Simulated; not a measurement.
# V4Li8O8, PBE +U: a self-consistent calculation at fixed positions

Program: an electronic-structure code (development build), plane waves with its own PAW datasets. The cell is a known structure type with other elements put in, at an estimated volume. It was generated, and needn't be a real material.

## Input

Lengths are in Å, energies in eV and positions fractional. Keys for the starting density, mixing and convergence are left out.

```yaml
crystal:
  lattice:
    - [3.91353411, -4.69069033, 0.0]
    - [1.30451103, -4.69069033, -7.66053598]
    - [2.60902308, 0.0, -7.66053598]
  atoms:
    - { symbol: V, position: [0.43905, 0.31715, 0.68285] }
    - { symbol: V, position: [0.93905, 0.81715, 0.18285] }
    - { symbol: V, position: [0.31095, 0.93285, 0.56715] }
    - { symbol: V, position: [0.81095, 0.43285, 0.06715] }
    - { symbol: Li, position: [0.2265, 0.9847, 0.1679] }
    - { symbol: Li, position: [0.7265, 0.4847, 0.6679] }
    - { symbol: Li, position: [0.3709, 0.4179, 0.2347] }
    - { symbol: Li, position: [0.8709, 0.9179, 0.7347] }
    - { symbol: Li, position: [0.26075, 0.44345, 0.88715] }
    - { symbol: Li, position: [0.76075, 0.94345, 0.38715] }
    - { symbol: Li, position: [0.15865, 0.13715, 0.69345] }
    - { symbol: Li, position: [0.65865, 0.63715, 0.19345] }
    - { symbol: O, position: [0.0551, 0.9851, 0.4248] }
    - { symbol: O, position: [0.5551, 0.4851, 0.9248] }
    - { symbol: O, position: [0.285, 0.6748, 0.2351] }
    - { symbol: O, position: [0.785, 0.1748, 0.7351] }
    - { symbol: O, position: [0.06415, 0.37685, 0.21535] }
    - { symbol: O, position: [0.56415, 0.87685, 0.71535] }
    - { symbol: O, position: [0.09365, 0.46535, 0.62685] }
    - { symbol: O, position: [0.59365, 0.96535, 0.12685] }
kpoints:
  mp_grid: { grid: [4, 5, 5], shift: [0.5, 0.0, 0.0] }
magnetization:
  spin_polarized: true
scf:
  occupations: { method: fermi_dirac, width: 0.015 }
hamiltonian:
  pseudopotentials: { kind: paw }
  xc: pbe
  hubbard:
    projectors: all-electron-ortho-atomic
    sites: [{ species: V, l: d, u_eff: 6.69 }]
basis:
  ecutwfc: 420
```

## Result

- Free energy: -17812.9211 eV per cell, -890.6461 eV per atom (its zero depends on the PAW datasets)
- Energy extrapolated to zero smearing: -17812.9211 eV per cell
- Valence electrons: 124
- k-points at the start of the run: 50 (the crystal's symmetry wasn't imposed)
- Spin: collinear
- Total spin moment of the cell: about 0.0 μB

Electrons near each atom are the smooth valence density's integral over a sphere (radii in Å: V 1.40, Li 1.40, O 0.95). The spheres may overlap, only waves up to 11 Å⁻¹ are summed, and the values aren't ionic charges. The spin moments are the program's own, from other spheres that don't overlap.

| Atom | Electrons | Spin moment, μB |
|---|---|---|
| V 1 | 14.77 | 0.67 |
| V 2 | 14.77 | -0.67 |
| V 3 | 14.77 | -0.67 |
| V 4 | 14.77 | 0.67 |
| Li 5 | 3.12 | 0.00 |
| Li 6 | 3.12 | 0.00 |
| Li 7 | 3.12 | 0.00 |
| Li 8 | 3.12 | 0.00 |
| Li 9 | 3.04 | 0.00 |
| Li 10 | 3.04 | 0.00 |
| Li 11 | 3.04 | 0.00 |
| Li 12 | 3.04 | 0.00 |
| O 13 | 5.95 | 0.00 |
| O 14 | 5.95 | 0.00 |
| O 15 | 5.95 | 0.00 |
| O 16 | 5.95 | 0.00 |
| O 17 | 5.95 | 0.00 |
| O 18 | 5.95 | 0.00 |
| O 19 | 5.95 | 0.00 |
| O 20 | 5.95 | 0.00 |

Long-wave Fourier components of the smooth valence density, as its integral over the cell times exp(-iG·r), in electrons:

| h k l | d, Å | Re | Im |
|---|---|---|---|
| 1 1 0 | 4.691 | 2.12 | 0.00 |
| 1 0 -1 | 4.000 | -1.72 | 41.2 |
| 1 2 1 | 4.000 | 1.72 | 41.2 |
| 0 2 2 | 3.830 | 47.8 | -1.03 |
| 1 -1 -2 | 2.967 | 2.43 | -27.3 |
| 1 3 2 | 2.967 | 2.43 | 27.3 |
| 1 0 1 | 2.514 | 1.44 | 0.00 |
| 2 1 1 | 2.514 | 1.44 | 0.00 |
| 1 1 2 | 2.388 | -0.66 | -5.35 |
| 1 -1 0 | 2.388 | 0.65 | -5.35 |
| 2 2 2 | 2.388 | 0.66 | 5.35 |
| 2 0 0 | 2.388 | -0.66 | 5.35 |
| 2 2 0 | 2.345 | -14.1 | 0.00 |
| 1 -2 -3 | 2.243 | 0.41 | 36.3 |

This state isn't known to be the ground state.
